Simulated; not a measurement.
# C3NH5, r2SCAN: a self-consistent calculation at fixed positions

Program: an electronic-structure code (development build), plane waves with its own PAW datasets. The system is an isolated atom, molecule or cluster in a periodic box.

## Input

Lengths are in Å, energies in eV and positions fractional. Keys for the starting density, mixing and convergence are left out.

```yaml
crystal:
  lattice:
    - [10.540132, 0.0, 0.0]
    - [0.0, 10.252137, 0.0]
    - [0.0, 0.0, 12.141469]
  atoms:
    - { symbol: C, position: [0.388010827, 0.478607159, 0.60786733] }
    - { symbol: C, position: [0.418905167, 0.473793525, 0.514258495] }
    - { symbol: "N", position: [0.463024315, 0.458197488, 0.399307984] }
    - { symbol: C, position: [0.576971532, 0.537833222, 0.390981336] }
    - { symbol: H, position: [0.354551536, 0.492165197, 0.692210244] }
    - { symbol: H, position: [0.486878576, 0.364511298, 0.39523766] }
    - { symbol: H, position: [0.645448464, 0.502170467, 0.445845373] }
    - { symbol: H, position: [0.615982716, 0.530003605, 0.307789756] }
    - { symbol: H, position: [0.556288135, 0.635488702, 0.409116927] }
kpoints:
  mp_grid: { grid: [1, 1, 1], shift: [0.0, 0.0, 0.0] }
magnetization:
  spin_polarized: false
scf:
  occupations: { method: fixed }
  lower_state_search: "off"
hamiltonian:
  pseudopotentials: { kind: paw }
  xc: r2scan
basis:
  ecutwfc: 500
```

## Result

- Free energy: -1217.1277 eV per cell, -135.2364 eV per atom (its zero depends on the PAW datasets)
- Valence electrons: 22
- k-points at the start of the run: 1
- Spin: not polarised

Electrons near each atom are the smooth valence density's integral over a sphere (radii in Å: C 1.06, N 1.02, H 0.66). The spheres may overlap, only waves up to 11 Å⁻¹ are summed, and the values aren't ionic charges.

| Atom | Electrons |
|---|---|
| C 1 | 4.57 |
| C 2 | 4.62 |
| N 3 | 5.46 |
| C 4 | 4.82 |
| H 5 | 0.82 |
| H 6 | 1.01 |
| H 7 | 0.95 |
| H 8 | 0.88 |
| H 9 | 0.94 |

Long-wave Fourier components of the smooth valence density, as its integral over the cell times exp(-iG·r), in electrons:

| h k l | d, Å | Re | Im |
|---|---|---|---|
| 0 0 1 | 12.142 | -17.0 | -3.96 |
| 1 0 0 | 10.540 | -18.1 | -2.91 |
| 0 1 0 | 10.252 | -20.1 | -1.30 |
| 1 0 1 | 7.959 | 17.7 | 6.47 |
| 1 0 -1 | 7.959 | 10.5 | -1.53 |
| 0 1 1 | 7.833 | 15.9 | 4.55 |
| 0 1 -1 | 7.833 | 15.1 | -2.21 |
| 1 1 0 | 7.349 | 14.7 | 3.99 |
| 1 -1 0 | 7.349 | 18.2 | 1.61 |
| 1 1 1 | 6.287 | -15.0 | -6.44 |
| 1 1 -1 | 6.287 | -7.87 | -0.39 |
| 1 -1 1 | 6.287 | -17.3 | -5.19 |
| 1 -1 -1 | 6.287 | -11.0 | 2.56 |
| 0 0 2 | 6.071 | 6.23 | 5.71 |

This state isn't known to be the ground state.
